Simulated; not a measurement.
# SmCo5, r2SCAN: a self-consistent calculation at fixed positions

Program: an electronic-structure code (development build), plane waves with its own PAW datasets. The cell is strained, with displaced atoms. It was generated, and needn't be a real material.

## Input

Lengths are in Å, energies in eV and positions fractional. Keys for the starting density, mixing and convergence are left out.

```yaml
crystal:
  lattice:
    - [5.019806, -0.059774, -0.069972]
    - [-2.561669, 4.3404, 0.084828]
    - [-0.055452, 0.045609, 4.057793]
  atoms:
    - { symbol: Sm, position: [0.943315, 0.953786, 0.998532] }
    - { symbol: Co, position: [0.304591, 0.657773, 0.017699] }
    - { symbol: Co, position: [0.63855, 0.314029, 0.049948] }
    - { symbol: Co, position: [0.510437, 0.995221, 0.512961] }
    - { symbol: Co, position: [0.492888, 0.472651, 0.498834] }
    - { symbol: Co, position: [0.995101, 0.498925, 0.495971] }
kpoints:
  mp_grid: { grid: [4, 4, 5], shift: [0.5, 0.5, 0.5] }
magnetization:
  spin_polarized: false
scf:
  occupations: { method: gaussian, width: 0.2512 }
  lower_state_search: standard
hamiltonian:
  pseudopotentials: { kind: paw }
  xc: r2scan
basis:
  ecutwfc: 500
```

## Result

- Free energy: -33908.1788 eV per cell, -5651.3631 eV per atom (its zero depends on the PAW datasets)
- Energy extrapolated to zero smearing: -33907.9019 eV per cell
- Valence electrons: 101
- k-points at the start of the run: 40
- Spin: not polarised

Electrons near each atom are the smooth valence density's integral over a sphere (radii in Å: Sm 1.40, Co 1.39). The spheres may overlap, only waves up to 11 Å⁻¹ are summed, and the values aren't ionic charges.

| Atom | Electrons |
|---|---|
| Sm 1 | 13.75 |
| Co 2 | 16.76 |
| Co 3 | 16.85 |
| Co 4 | 16.86 |
| Co 5 | 16.82 |
| Co 6 | 16.84 |

Long-wave Fourier components of the smooth valence density, as its integral over the cell times exp(-iG·r), in electrons:

| h k l | d, Å | Re | Im |
|---|---|---|---|
| 1 -1 0 | 4.381 | -18.6 | -1.44 |
| 0 1 0 | 4.309 | -17.1 | -0.06 |
| 1 0 0 | 4.292 | -18.1 | 2.19 |
| 0 0 1 | 4.056 | -3.97 | -5.22 |
| 1 -1 -1 | 3.030 | 10.8 | -1.33 |
| 0 1 1 | 2.987 | 6.64 | 7.61 |
| 1 0 -1 | 2.966 | 7.00 | -2.10 |
| 1 0 1 | 2.930 | 10.0 | 1.49 |
| 1 -1 1 | 2.925 | 5.56 | 2.43 |
| 0 1 -1 | 2.921 | 11.4 | -0.05 |
| 1 -2 0 | 2.518 | 18.7 | 3.44 |
| 2 -1 0 | 2.509 | 16.8 | 7.42 |
| 1 1 0 | 2.468 | 15.6 | 12.4 |
| 2 -2 0 | 2.190 | 27.2 | -4.92 |

This state isn't known to be the ground state.
